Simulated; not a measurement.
# Ni2CeSi2, PBE: a self-consistent calculation at fixed positions

Program: an electronic-structure code (development build), plane waves with its own PAW datasets. The cell is strained, with displaced atoms. It was generated, and needn't be a real material.

## Input

Lengths are in Å, energies in eV and positions fractional. Keys for the starting density, mixing and convergence are left out.

```yaml
crystal:
  lattice:
    - [0.029513, 3.998703, -0.004398]
    - [4.051111, 0.029513, 0.002124]
    - [2.037792, 2.019328, -4.86694]
  atoms:
    - { symbol: Ni, position: [0.749477, 0.237299, 0.533661] }
    - { symbol: Ni, position: [0.254936, 0.740937, 0.496766] }
    - { symbol: Ce, position: [0.011, 0.977425, 0.010455] }
    - { symbol: Si, position: [0.379756, 0.36981, 0.258878] }
    - { symbol: Si, position: [0.631173, 0.5975, 0.737522] }
kpoints:
  mp_grid: { grid: [5, 5, 4], shift: [0.0, 0.5, 0.0] }
magnetization:
  spin_polarized: false
scf:
  occupations: { method: fermi_dirac }
  lower_state_search: "off"
hamiltonian:
  pseudopotentials: { kind: paw }
  xc: pbe
basis:
  ecutwfc: 420
```

## Result

- Free energy: -19530.5430 eV per cell, -3906.1086 eV per atom (its zero depends on the PAW datasets)
- Energy extrapolated to zero smearing: -19530.4369 eV per cell
- Valence electrons: 56
- k-points at the start of the run: 51
- Spin: not polarised

Electrons near each atom are the smooth valence density's integral over a sphere (radii in Å: Ni 1.38, Ce 1.40, Si 1.40). The spheres may overlap, only waves up to 11 Å⁻¹ are summed, and the values aren't ionic charges.

| Atom | Electrons |
|---|---|
| Ni 1 | 17.96 |
| Ni 2 | 17.92 |
| Ce 3 | 9.35 |
| Si 4 | 3.60 |
| Si 5 | 3.82 |

Long-wave Fourier components of the smooth valence density, as its integral over the cell times exp(-iG·r), in electrons:

| h k l | d, Å | Re | Im |
|---|---|---|---|
| 0 0 1 | 4.866 | -24.0 | 2.52 |
| 0 1 0 | 3.741 | 3.84 | 0.63 |
| 0 1 1 | 3.738 | 7.25 | 0.14 |
| 1 0 1 | 3.701 | 0.87 | -0.47 |
| 1 0 0 | 3.696 | 3.17 | -0.34 |
| 1 1 1 | 2.867 | -20.6 | 1.30 |
| 1 -1 0 | 2.825 | -20.7 | 1.08 |
| 0 1 -1 | 2.533 | 0.82 | 0.23 |
| 0 1 2 | 2.531 | -1.26 | 0.84 |
| 1 0 2 | 2.522 | 9.18 | -1.71 |
| 1 0 -1 | 2.516 | 7.28 | 0.22 |
| 1 1 2 | 2.471 | 26.5 | -3.48 |
| 1 1 0 | 2.469 | 27.4 | 1.53 |
| 1 -1 1 | 2.446 | 26.5 | -5.04 |

This state isn't known to be the ground state.
